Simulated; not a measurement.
# Cl8Ag2Au2, PBE: a self-consistent calculation at fixed positions

Program: an electronic-structure code (development build), plane waves with its own PAW datasets. The cell is disordered. It was generated, and needn't be a real material.

## Input

Lengths are in Å, energies in eV and positions fractional. Keys for the starting density, mixing and convergence are left out.

```yaml
crystal:
  lattice:
    - [6.892608, -0.757461, 0.175525]
    - [-0.835317, 6.234787, -0.398235]
    - [0.05481, 0.100386, 8.014305]
  atoms:
    - { symbol: Cl, position: [0.208444, 0.762604, 0.366922] }
    - { symbol: Cl, position: [0.101463, 0.095766, 0.056474] }
    - { symbol: Cl, position: [0.383687, 0.425614, 0.239599] }
    - { symbol: Cl, position: [0.013952, 0.844288, 0.750537] }
    - { symbol: Cl, position: [0.457621, 0.920208, 0.088603] }
    - { symbol: Cl, position: [0.83951, 0.969719, 0.33573] }
    - { symbol: Cl, position: [0.825955, 0.563407, 0.484269] }
    - { symbol: Cl, position: [0.476239, 0.303214, 0.907867] }
    - { symbol: Ag, position: [0.885102, 0.49109, 0.095366] }
    - { symbol: Ag, position: [0.09515, 0.360524, 0.714067] }
    - { symbol: Au, position: [0.478971, 0.169943, 0.532273] }
    - { symbol: Au, position: [0.545365, 0.742329, 0.732033] }
kpoints:
  mp_grid: { grid: [3, 3, 3], shift: [0.0, 0.0, 0.5] }
magnetization:
  spin_polarized: false
scf:
  occupations: { method: fermi_dirac }
  lower_state_search: "off"
hamiltonian:
  pseudopotentials: { kind: paw }
  xc: pbe
basis:
  ecutwfc: 420
```

## Result

- Free energy: -50109.2822 eV per cell, -4175.7735 eV per atom (its zero depends on the PAW datasets)
- Energy extrapolated to zero smearing: -50109.0592 eV per cell
- Valence electrons: 132
- k-points at the start of the run: 14
- Spin: not polarised

Electrons near each atom are the smooth valence density's integral over a sphere (radii in Å: Cl 1.28, Ag 1.40, Au 1.40). The spheres may overlap, only waves up to 11 Å⁻¹ are summed, and the values aren't ionic charges.

| Atom | Electrons |
|---|---|
| Cl 1 | 5.95 |
| Cl 2 | 5.93 |
| Cl 3 | 5.97 |
| Cl 4 | 5.99 |
| Cl 5 | 5.96 |
| Cl 6 | 5.97 |
| Cl 7 | 5.99 |
| Cl 8 | 5.98 |
| Ag 9 | 17.62 |
| Ag 10 | 17.64 |
| Au 11 | 17.42 |
| Au 12 | 17.42 |

Long-wave Fourier components of the smooth valence density, as its integral over the cell times exp(-iG·r), in electrons:

| h k l | d, Å | Re | Im |
|---|---|---|---|
| 0 0 1 | 8.003 | -5.29 | 15.3 |
| 1 0 0 | 6.730 | -3.99 | -1.80 |
| 0 1 0 | 6.110 | -13.4 | -6.36 |
| 1 0 1 | 5.199 | 20.8 | -4.59 |
| 1 -1 0 | 5.186 | -5.95 | -4.12 |
| 1 0 -1 | 5.104 | 7.04 | 11.5 |
| 0 1 -1 | 4.967 | -9.79 | 4.24 |
| 0 1 1 | 4.753 | -9.79 | 0.71 |
| 1 -1 1 | 4.462 | -21.5 | 11.7 |
| 1 -1 -1 | 4.250 | 20.7 | -7.16 |
| 1 1 0 | 4.064 | -30.2 | -9.66 |
| 0 0 2 | 4.002 | -8.74 | -22.8 |
| 1 1 -1 | 3.652 | -6.14 | -5.12 |
| 1 1 1 | 3.596 | 10.0 | -32.4 |

This state isn't known to be the ground state.
